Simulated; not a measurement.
# O2Gd5SNi, a composed functional: a self-consistent calculation at fixed positions

Program: an electronic-structure code (development build), plane waves with its own PAW datasets. The cell is a known structure type with other elements put in, at an estimated volume. It was generated, and needn't be a real material.

## Input

Lengths are in Å, energies in eV and positions fractional. Keys for the starting density, mixing and convergence are left out.

```yaml
crystal:
  lattice:
    - [5.01157, 0.0, 0.0]
    - [0.0, 5.01157, 0.0]
    - [0.0, 0.0, 8.904876]
  atoms:
    - { symbol: O, position: [0.0, 0.0, 0.2191] }
    - { symbol: O, position: [0.0, 0.0, 0.7809] }
    - { symbol: Gd, position: [0.0, 0.5, 0.2575] }
    - { symbol: Gd, position: [0.5, 0.0, 0.2575] }
    - { symbol: Gd, position: [0.0, 0.5, 0.7425] }
    - { symbol: Gd, position: [0.5, 0.0, 0.7425] }
    - { symbol: S, position: [0.5, 0.5, 0.5] }
    - { symbol: Gd, position: [0.0, 0.0, 0.5] }
    - { symbol: Ni, position: [0.0, 0.0, 0.0] }
kpoints:
  mp_grid: { grid: [4, 4, 2], shift: [0.0, 0.0, 0.0] }
magnetization:
  spin_polarized: false
scf:
  occupations: { method: fermi_dirac, width: 0.0106 }
  lower_state_search: "off"
hamiltonian:
  pseudopotentials: { kind: paw }
  xc: { exchange: rpw86, correlation: vwn5 }
basis:
  ecutwfc: 420
```

## Result

- Free energy: -55318.6929 eV per cell, -6146.5214 eV per atom (its zero depends on the PAW datasets)
- Energy extrapolated to zero smearing: -55318.6895 eV per cell
- Valence electrons: 126
- k-points at the start of the run: 12
- Spin: not polarised

Electrons near each atom are the smooth valence density's integral over a sphere (radii in Å: O 0.95, Gd 1.40, S 1.32, Ni 1.38). The spheres may overlap, only waves up to 11 Å⁻¹ are summed, and the values aren't ionic charges.

| Atom | Electrons |
|---|---|
| O 1 | 5.70 |
| O 2 | 5.70 |
| Gd 3 | 15.91 |
| Gd 4 | 15.91 |
| Gd 5 | 15.91 |
| Gd 6 | 15.91 |
| S 7 | 5.24 |
| Gd 8 | 16.08 |
| Ni 9 | 17.65 |

Long-wave Fourier components of the smooth valence density, as its integral over the cell times exp(-iG·r), in electrons:

| h k l | d, Å | Re | Im |
|---|---|---|---|
| 0 0 1 | 8.905 | -5.66 | 0.00 |
| 0 1 0 | 5.012 | 36.9 | 0.00 |
| 1 0 0 | 5.012 | 36.9 | 0.00 |
| 0 0 2 | 4.452 | -30.3 | 0.00 |
| 0 1 1 | 4.367 | 8.23 | 0.00 |
| 0 1 -1 | 4.367 | 8.23 | 0.00 |
| 1 0 1 | 4.367 | 8.23 | 0.00 |
| 1 0 -1 | 4.367 | 8.23 | 0.00 |
| 1 1 0 | 3.544 | -7.95 | 0.00 |
| 1 -1 0 | 3.544 | -7.95 | 0.00 |
| 0 1 2 | 3.329 | 13.7 | 0.00 |
| 0 1 -2 | 3.329 | 13.7 | 0.00 |
| 1 0 2 | 3.329 | 13.7 | 0.00 |
| 1 0 -2 | 3.329 | 13.7 | 0.00 |

A later search on this cell and these settings reached a state 150 meV per atom lower, so the state above isn't the ground state.
